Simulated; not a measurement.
# Ag6Te4W2, r2SCAN: a self-consistent calculation at fixed positions

Program: an electronic-structure code (development build), plane waves with its own PAW datasets. The cell is a known structure type with other elements put in, then strained and with its atoms displaced. It was generated, and needn't be a real material.

## Input

Lengths are in Å, energies in eV and positions fractional. Keys for the starting density, mixing and convergence are left out.

```yaml
crystal:
  lattice:
    - [0.022152, 4.227964, 0.010994]
    - [8.224432, -2.071891, -0.142067]
    - [3.498471, -0.002873, -8.363406]
  atoms:
    - { symbol: Ag, position: [0.720134, 0.38269, 0.5515] }
    - { symbol: Ag, position: [0.282383, 0.612554, 0.463602] }
    - { symbol: Te, position: [0.540373, 0.040616, 0.764442] }
    - { symbol: Te, position: [0.489785, 0.970943, 0.225448] }
    - { symbol: Te, position: [0.228393, 0.405809, 0.296988] }
    - { symbol: Te, position: [0.777883, 0.587298, 0.698727] }
    - { symbol: Ag, position: [0.088954, 0.125371, 0.590325] }
    - { symbol: Ag, position: [0.951089, 0.869334, 0.400401] }
    - { symbol: W, position: [0.16146, 0.267037, 0.942648] }
    - { symbol: W, position: [0.882923, 0.731908, 0.051718] }
    - { symbol: Ag, position: [0.597775, 0.165477, 0.38832] }
    - { symbol: Ag, position: [0.379655, 0.831644, 0.630627] }
kpoints:
  mp_grid: { grid: [5, 3, 2], shift: [0.0, 0.0, 0.5] }
magnetization:
  spin_polarized: false
scf:
  occupations: { method: fermi_dirac }
  lower_state_search: "off"
hamiltonian:
  pseudopotentials: { kind: paw }
  xc: r2scan
basis:
  ecutwfc: 500
```

## Result

- Free energy: -94380.4086 eV per cell, -7865.0341 eV per atom (its zero depends on the PAW datasets)
- Energy extrapolated to zero smearing: -94380.1599 eV per cell
- Valence electrons: 206
- k-points at the start of the run: 15
- Spin: not polarised

Electrons near each atom are the smooth valence density's integral over a sphere (radii in Å: Ag 1.40, Te 1.40, W 1.40). The spheres may overlap, only waves up to 11 Å⁻¹ are summed, and the values aren't ionic charges.

| Atom | Electrons |
|---|---|
| Ag 1 | 18.31 |
| Ag 2 | 18.24 |
| Te 3 | 14.30 |
| Te 4 | 14.23 |
| Te 5 | 14.15 |
| Te 6 | 14.20 |
| Ag 7 | 18.38 |
| Ag 8 | 18.32 |
| W 9 | 11.76 |
| W 10 | 11.75 |
| Ag 11 | 18.31 |
| Ag 12 | 18.30 |

Long-wave Fourier components of the smooth valence density, as its integral over the cell times exp(-iG·r), in electrons:

| h k l | d, Å | Re | Im |
|---|---|---|---|
| 0 0 1 | 8.304 | -71.2 | 2.71 |
| 0 1 0 | 7.545 | 16.7 | -1.39 |
| 0 1 1 | 7.205 | -0.03 | 0.21 |
| 0 1 -1 | 4.721 | 1.40 | 2.41 |
| 0 1 2 | 4.474 | -2.39 | -0.54 |
| 0 0 2 | 4.152 | 11.1 | -3.41 |
| 0 2 1 | 4.111 | 9.63 | 1.62 |
| 1 0 0 | 4.083 | -9.19 | -4.65 |
| 1 -1 0 | 4.059 | -16.2 | -6.28 |
| 1 0 1 | 3.824 | -1.10 | 0.56 |
| 1 -1 -1 | 3.821 | 7.37 | 5.25 |
| 0 2 0 | 3.772 | -0.14 | -1.37 |
| 0 2 2 | 3.603 | -35.9 | -7.81 |
| 1 0 -1 | 3.523 | 14.4 | 3.58 |

This state isn't known to be the ground state.
